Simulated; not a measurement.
# Hf10Ge6, r2SCAN: a self-consistent calculation at fixed positions

Program: an electronic-structure code (development build), plane waves with its own PAW datasets. The cell is a known structure type with other elements put in, then strained and with its atoms displaced. It was generated, and needn't be a real material.

## Input

Lengths are in Å, energies in eV and positions fractional. Keys for the starting density, mixing and convergence are left out.

```yaml
crystal:
  lattice:
    - [3.858404, 6.79108, -0.189212]
    - [-3.796071, 6.755093, 0.073091]
    - [-0.187025, -0.047802, 5.711954]
  atoms:
    - { symbol: Hf, position: [0.329483, 0.340873, 0.005882] }
    - { symbol: Hf, position: [0.646792, 0.679315, 0.493953] }
    - { symbol: Hf, position: [0.640199, 0.716539, 0.955016] }
    - { symbol: Hf, position: [0.32341, 0.331686, 0.507976] }
    - { symbol: Ge, position: [0.60022, 0.386618, 0.250007] }
    - { symbol: Ge, position: [0.611458, 0.985664, 0.741013] }
    - { symbol: Ge, position: [0.032848, 0.591401, 0.291017] }
    - { symbol: Ge, position: [0.400768, 0.599396, 0.746941] }
    - { symbol: Ge, position: [0.338019, 0.033146, 0.254683] }
    - { symbol: Ge, position: [0.956978, 0.422143, 0.789344] }
    - { symbol: Hf, position: [0.280901, 0.744452, 0.273476] }
    - { symbol: Hf, position: [0.252132, 0.998932, 0.741445] }
    - { symbol: Hf, position: [0.992456, 0.270935, 0.221865] }
    - { symbol: Hf, position: [0.767853, 0.207635, 0.788959] }
    - { symbol: Hf, position: [0.779689, 0.985238, 0.215484] }
    - { symbol: Hf, position: [0.978062, 0.759142, 0.755647] }
kpoints:
  mp_grid: { grid: [3, 3, 3], shift: [0.5, 0.0, 0.5] }
magnetization:
  spin_polarized: false
scf:
  occupations: { method: fermi_dirac }
  lower_state_search: "off"
hamiltonian:
  pseudopotentials: { kind: paw }
  xc: r2scan
basis:
  ecutwfc: 500
```

## Result

- Free energy: -183153.4868 eV per cell, -11447.0929 eV per atom (its zero depends on the PAW datasets)
- Energy extrapolated to zero smearing: -183153.3354 eV per cell
- Valence electrons: 344
- k-points at the start of the run: 14
- Spin: not polarised

Electrons near each atom are the smooth valence density's integral over a sphere (radii in Å: Hf 1.40, Ge 1.40). The spheres may overlap, only waves up to 11 Å⁻¹ are summed, and the values aren't ionic charges.

| Atom | Electrons |
|---|---|
| Hf 1 | 24.23 |
| Hf 2 | 24.28 |
| Hf 3 | 24.52 |
| Hf 4 | 24.33 |
| Ge 5 | 13.38 |
| Ge 6 | 13.83 |
| Ge 7 | 13.52 |
| Ge 8 | 13.39 |
| Ge 9 | 13.65 |
| Ge 10 | 13.45 |
| Hf 11 | 24.13 |
| Hf 12 | 24.00 |
| Hf 13 | 24.16 |
| Hf 14 | 24.02 |
| Hf 15 | 23.98 |
| Hf 16 | 24.09 |

Long-wave Fourier components of the smooth valence density, as its integral over the cell times exp(-iG·r), in electrons:

| h k l | d, Å | Re | Im |
|---|---|---|---|
| 1 1 0 | 6.772 | -17.6 | -0.13 |
| 1 0 0 | 6.680 | -14.5 | -2.40 |
| 0 1 0 | 6.631 | -5.55 | 5.89 |
| 0 0 1 | 5.702 | 8.45 | 6.27 |
| 1 0 -1 | 4.487 | 20.7 | 18.8 |
| 0 1 1 | 4.434 | -3.15 | -3.52 |
| 1 1 -1 | 4.397 | 2.83 | 11.4 |
| 1 1 1 | 4.327 | 0.10 | -3.85 |
| 0 1 -1 | 4.220 | 17.7 | -20.7 |
| 1 0 1 | 4.201 | -7.76 | 10.5 |
| 2 1 0 | 3.901 | -2.34 | 12.4 |
| 1 2 0 | 3.873 | 19.9 | -6.46 |
| 1 -1 0 | 3.821 | 18.4 | 22.7 |
| 2 2 0 | 3.386 | -46.4 | 6.42 |

This state isn't known to be the ground state.
